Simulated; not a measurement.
# Tl8Ir2, r2SCAN: a self-consistent calculation at fixed positions

Program: an electronic-structure code (development build), plane waves with its own PAW datasets. The cell is a known structure type with other elements put in, at an estimated volume. It was generated, and needn't be a real material.

## Input

Lengths are in Å, energies in eV and positions fractional. Keys for the starting density, mixing and convergence are left out.

```yaml
crystal:
  lattice:
    - [0.0, 5.00212547, 0.0]
    - [5.79951129, -2.50106273, 0.0]
    - [-1.54465743, 2.50106273, -8.72374084]
  atoms:
    - { symbol: Tl, position: [0.40451, 0.25814, 0.44912] }
    - { symbol: Tl, position: [0.59549, 0.74186, 0.55088] }
    - { symbol: Tl, position: [0.15147, 0.26137, 0.95843] }
    - { symbol: Tl, position: [0.84853, 0.73863, 0.04157] }
    - { symbol: Tl, position: [0.12513, 0.92911, 0.67885] }
    - { symbol: Tl, position: [0.87487, 0.07089, 0.32115] }
    - { symbol: Tl, position: [0.55169, 0.21847, 0.11509] }
    - { symbol: Tl, position: [0.44831, 0.78153, 0.88491] }
    - { symbol: Ir, position: [0.18161, 0.65051, 0.28729] }
    - { symbol: Ir, position: [0.81839, 0.34949, 0.71271] }
kpoints:
  mp_grid: { grid: [4, 3, 2], shift: [0.0, 0.5, 0.5] }
magnetization:
  spin_polarized: false
scf:
  occupations: { method: fermi_dirac, width: 0.0837 }
  lower_state_search: "off"
hamiltonian:
  pseudopotentials: { kind: paw }
  xc: r2scan
basis:
  ecutwfc: 500
```

## Result

- Free energy: -115557.1167 eV per cell, -11555.7117 eV per atom (its zero depends on the PAW datasets)
- Energy extrapolated to zero smearing: -115557.0491 eV per cell
- Valence electrons: 138
- k-points at the start of the run: 12
- Spin: not polarised

Electrons near each atom are the smooth valence density's integral over a sphere (radii in Å: Tl 1.40, Ir 1.40). The spheres may overlap, only waves up to 11 Å⁻¹ are summed, and the values aren't ionic charges.

| Atom | Electrons |
|---|---|
| Tl 1 | 11.37 |
| Tl 2 | 11.37 |
| Tl 3 | 11.35 |
| Tl 4 | 11.35 |
| Tl 5 | 11.35 |
| Tl 6 | 11.35 |
| Tl 7 | 11.37 |
| Tl 8 | 11.37 |
| Ir 9 | 15.54 |
| Ir 10 | 15.54 |

Long-wave Fourier components of the smooth valence density, as its integral over the cell times exp(-iG·r), in electrons:

| h k l | d, Å | Re | Im |
|---|---|---|---|
| 0 0 1 | 8.724 | 0.53 | 0.00 |
| 0 1 0 | 5.711 | 3.64 | 0.00 |
| 0 1 -1 | 5.213 | -1.53 | 0.00 |
| 1 0 0 | 4.510 | 1.86 | 0.00 |
| 1 -1 1 | 4.510 | 1.86 | 0.00 |
| 0 1 1 | 4.437 | -1.06 | 0.00 |
| 0 0 2 | 4.362 | -1.66 | 0.00 |
| 1 0 1 | 4.357 | -3.14 | 0.00 |
| 1 -1 0 | 4.357 | -3.14 | 0.00 |
| 0 1 -2 | 3.801 | 2.67 | 0.00 |
| 1 -1 2 | 3.728 | 9.54 | 0.00 |
| 1 0 -1 | 3.728 | 9.57 | 0.00 |
| 1 0 2 | 3.483 | -2.51 | 0.00 |
| 1 -1 -1 | 3.483 | -2.51 | 0.00 |

This state isn't known to be the ground state.
